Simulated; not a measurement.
# F5NaBiCs2, PBE: a self-consistent calculation at fixed positions

Program: an electronic-structure code (development build), plane waves with its own PAW datasets. The cell is a crystal's, with a point defect. It was generated, and needn't be a real material.

## Input

Lengths are in Å, energies in eV and positions fractional. Keys for the starting density, mixing and convergence are left out.

```yaml
crystal:
  lattice:
    - [0.016977, 4.618858, 4.771931]
    - [4.678553, -0.012483, 4.801391]
    - [4.696229, 4.665994, -0.030159]
  atoms:
    - { symbol: F, position: [0.750012, 0.258937, 0.229079] }
    - { symbol: F, position: [0.255864, 0.745463, 0.761071] }
    - { symbol: F, position: [0.781178, 0.223399, 0.755932] }
    - { symbol: F, position: [0.240365, 0.242136, 0.75795] }
    - { symbol: F, position: [0.761681, 0.756142, 0.24558] }
    - { symbol: Na, position: [0.498619, 0.510325, 0.499668] }
    - { symbol: Bi, position: [0.00358, 0.998447, 1.0e-06] }
    - { symbol: Cs, position: [0.230718, 0.260129, 0.252237] }
    - { symbol: Cs, position: [0.751008, 0.74703, 0.748148] }
kpoints:
  mp_grid: { grid: [4, 4, 4], shift: [0.0, 0.5, 0.0] }
magnetization:
  spin_polarized: false
scf:
  occupations: { method: fermi_dirac }
hamiltonian:
  pseudopotentials: { kind: paw }
  xc: pbe
total_charge: -1
basis:
  ecutwfc: 420
```

## Result

- Free energy: -29266.5815 eV per cell, -3251.8424 eV per atom (its zero depends on the PAW datasets)
- Energy extrapolated to zero smearing: -29266.5623 eV per cell
- Valence electrons: 78
- k-points at the start of the run: 32
- Spin: not polarised

Electrons near each atom are the smooth valence density's integral over a sphere (radii in Å: F 0.96, Na 1.40, Bi 1.40, Cs 1.40). The spheres may overlap, only waves up to 11 Å⁻¹ are summed, and the values aren't ionic charges.

| Atom | Electrons |
|---|---|
| F 1 | 6.69 |
| F 2 | 6.69 |
| F 3 | 6.71 |
| F 4 | 6.68 |
| F 5 | 6.68 |
| Na 6 | 8.27 |
| Bi 7 | 12.77 |
| Cs 8 | 6.72 |
| Cs 9 | 6.72 |

Long-wave Fourier components of the smooth valence density, as its integral over the cell times exp(-iG·r), in electrons:

| h k l | d, Å | Re | Im |
|---|---|---|---|
| 0 0 1 | 5.473 | 5.89 | 6.42 |
| 0 1 0 | 5.445 | 4.58 | -5.67 |
| 1 1 1 | 5.427 | 6.20 | 6.65 |
| 1 0 0 | 5.401 | 6.61 | 5.99 |
| 1 1 0 | 4.801 | 14.5 | -1.57 |
| 0 1 1 | 4.679 | 14.4 | 0.42 |
| 1 0 1 | 4.648 | 26.9 | 0.57 |
| 0 1 -1 | 3.361 | 17.1 | -2.35 |
| 1 0 -1 | 3.351 | 5.63 | -0.12 |
| 1 2 1 | 3.351 | 5.61 | 0.06 |
| 2 1 1 | 3.319 | 17.0 | 1.47 |
| 1 1 2 | 3.310 | 16.9 | -0.31 |
| 1 -1 0 | 3.285 | 16.9 | 2.69 |
| 1 1 -1 | 2.892 | 1.09 | -5.14 |

This state isn't known to be the ground state.
